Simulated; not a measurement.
# Si2Ti6B, PBE: a self-consistent calculation at fixed positions

Program: an electronic-structure code (development build), plane waves with its own PAW datasets. The cell is a slab in vacuum. It was generated, and needn't be a real material.

## Input

Lengths are in Å, energies in eV and positions fractional. Keys for the starting density, mixing and convergence are left out.

```yaml
crystal:
  lattice:
    - [6.475092, 0.0, 0.0]
    - [3.213039, 7.052269, 0.0]
    - [0.0, 0.0, 15.649457]
  atoms:
    - { symbol: Si, position: [0.421541, 0.14076, 0.186665] }
    - { symbol: Si, position: [0.67036, 0.639474, 0.054942] }
    - { symbol: Ti, position: [0.504761, 0.458506, 0.142725] }
    - { symbol: Ti, position: [0.064571, 0.296355, 0.093147] }
    - { symbol: Ti, position: [0.568599, 0.010496, 0.00107] }
    - { symbol: Ti, position: [0.844879, 0.030928, 0.152107] }
    - { symbol: Ti, position: [0.025489, 0.62869, 0.048892] }
    - { symbol: Ti, position: [0.303075, 0.833969, 0.111526] }
    - { symbol: B, position: [0.964196, 0.028502, 0.028144] }
kpoints:
  mp_grid: { grid: [3, 3, 1], shift: [0.5, 0.0, 0.0] }
magnetization:
  spin_polarized: false
scf:
  occupations: { method: fermi_dirac }
  lower_state_search: "off"
hamiltonian:
  pseudopotentials: { kind: paw }
  xc: pbe
basis:
  ecutwfc: 420
```

## Result

- Free energy: -16414.2099 eV per cell, -1823.8011 eV per atom (its zero depends on the PAW datasets)
- Energy extrapolated to zero smearing: -16413.8872 eV per cell
- Valence electrons: 83
- k-points at the start of the run: 5
- Spin: not polarised

Electrons near each atom are the smooth valence density's integral over a sphere (radii in Å: Si 1.40, Ti 1.40, B 1.15). The spheres may overlap, only waves up to 11 Å⁻¹ are summed, and the values aren't ionic charges.

| Atom | Electrons |
|---|---|
| Si 1 | 3.13 |
| Si 2 | 3.56 |
| Ti 3 | 10.63 |
| Ti 4 | 10.67 |
| Ti 5 | 10.46 |
| Ti 6 | 10.84 |
| Ti 7 | 10.80 |
| Ti 8 | 10.83 |
| B 9 | 2.47 |

Long-wave Fourier components of the smooth valence density, as its integral over the cell times exp(-iG·r), in electrons:

| h k l | d, Å | Re | Im |
|---|---|---|---|
| 0 0 1 | 15.649 | 63.7 | -41.8 |
| 0 0 2 | 7.825 | 22.9 | -54.1 |
| 0 1 0 | 7.052 | 8.28 | 0.72 |
| 0 1 1 | 6.430 | 3.36 | 1.37 |
| 0 1 -1 | 6.430 | 8.72 | 4.89 |
| 1 0 0 | 5.892 | 1.05 | -0.60 |
| 1 1 0 | 5.877 | 1.30 | 5.58 |
| 1 0 1 | 5.514 | 0.66 | -0.86 |
| 1 0 -1 | 5.514 | 4.83 | -0.24 |
| 1 1 1 | 5.502 | -2.56 | -5.81 |
| 1 1 -1 | 5.502 | -4.95 | 13.6 |
| 0 1 2 | 5.239 | 1.82 | 7.49 |
| 0 1 -2 | 5.239 | 3.31 | 6.21 |
| 0 0 3 | 5.216 | -8.43 | -36.5 |

This state isn't known to be the ground state.
